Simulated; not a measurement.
# As8Pr4Ag4, r2SCAN: a self-consistent calculation at fixed positions

Program: an electronic-structure code (development build), plane waves with its own PAW datasets. The cell is strained, with displaced atoms. It was generated, and needn't be a real material.

## Input

Lengths are in Å, energies in eV and positions fractional. Keys for the starting density, mixing and convergence are left out.

```yaml
crystal:
  lattice:
    - [21.262532, 0.074031, -0.325106]
    - [0.014111, 4.056446, 0.086838]
    - [-0.062915, 0.088168, 3.981911]
  atoms:
    - { symbol: As, position: [0.99635, 0.236568, 0.209041] }
    - { symbol: As, position: [0.505951, 0.751158, 0.708082] }
    - { symbol: As, position: [0.512746, 0.238372, 0.289452] }
    - { symbol: As, position: [0.997344, 0.76078, 0.807572] }
    - { symbol: Pr, position: [0.115822, 0.285508, 0.70743] }
    - { symbol: Pr, position: [0.38664, 0.796337, 0.187192] }
    - { symbol: Pr, position: [0.616646, 0.215545, 0.784868] }
    - { symbol: Pr, position: [0.877708, 0.76702, 0.307473] }
    - { symbol: Ag, position: [0.249972, 0.231684, 0.264184] }
    - { symbol: Ag, position: [0.247069, 0.673166, 0.723285] }
    - { symbol: Ag, position: [0.758599, 0.20822, 0.265867] }
    - { symbol: Ag, position: [0.755118, 0.714428, 0.767769] }
    - { symbol: As, position: [0.348158, 0.268535, 0.779298] }
    - { symbol: As, position: [0.161824, 0.718343, 0.249076] }
    - { symbol: As, position: [0.826664, 0.252128, 0.752208] }
    - { symbol: As, position: [0.655284, 0.758244, 0.243622] }
kpoints:
  mp_grid: { grid: [1, 5, 5], shift: [0.5, 0.5, 0.0] }
magnetization:
  spin_polarized: false
scf:
  occupations: { method: fermi_dirac }
  lower_state_search: standard
hamiltonian:
  pseudopotentials: { kind: paw }
  xc: r2scan
basis:
  ecutwfc: 500
```

## Result

- Free energy: -97133.8068 eV per cell, -6070.8629 eV per atom (its zero depends on the PAW datasets)
- Energy extrapolated to zero smearing: -97133.1422 eV per cell
- Valence electrons: 248
- k-points at the start of the run: 13
- Spin: not polarised

Electrons near each atom are the smooth valence density's integral over a sphere (radii in Å: As 1.40, Pr 1.40, Ag 1.40). The spheres may overlap, only waves up to 11 Å⁻¹ are summed, and the values aren't ionic charges.

| Atom | Electrons |
|---|---|
| As 1 | 14.02 |
| As 2 | 14.03 |
| As 3 | 14.05 |
| As 4 | 14.02 |
| Pr 5 | 10.43 |
| Pr 6 | 10.47 |
| Pr 7 | 10.50 |
| Pr 8 | 10.41 |
| Ag 9 | 18.16 |
| Ag 10 | 18.21 |
| Ag 11 | 18.33 |
| Ag 12 | 18.29 |
| As 13 | 14.28 |
| As 14 | 14.30 |
| As 15 | 14.52 |
| As 16 | 14.20 |

Long-wave Fourier components of the smooth valence density, as the integral over the cell of the density times exp(-iG·r), in electrons:

| h k l | d, Å | Re | Im |
|---|---|---|---|
| 1 0 0 | 21.254 | -0.65 | 3.59 |
| 2 0 0 | 10.627 | -35.6 | -0.62 |
| 3 0 0 | 7.085 | -7.02 | 1.71 |
| 4 0 0 | 5.314 | 46.9 | -10.1 |
| 5 0 0 | 4.251 | 20.0 | 8.93 |
| 0 1 0 | 4.053 | -2.14 | -1.63 |
| 1 1 0 | 3.987 | -4.39 | 11.4 |
| 0 0 1 | 3.978 | 0.33 | -0.12 |
| 1 -1 0 | 3.976 | -2.95 | 10.1 |
| 1 0 -1 | 3.932 | 5.11 | 2.25 |
| 1 0 1 | 3.888 | 3.99 | 0.02 |
| 2 1 0 | 3.797 | 21.7 | 5.71 |
| 2 -1 0 | 3.777 | -4.07 | 1.19 |
| 2 0 -1 | 3.764 | 17.3 | 3.86 |

This state isn't known to be the ground state. Spin polarisation was switched off, and a magnetic state may lie much lower.
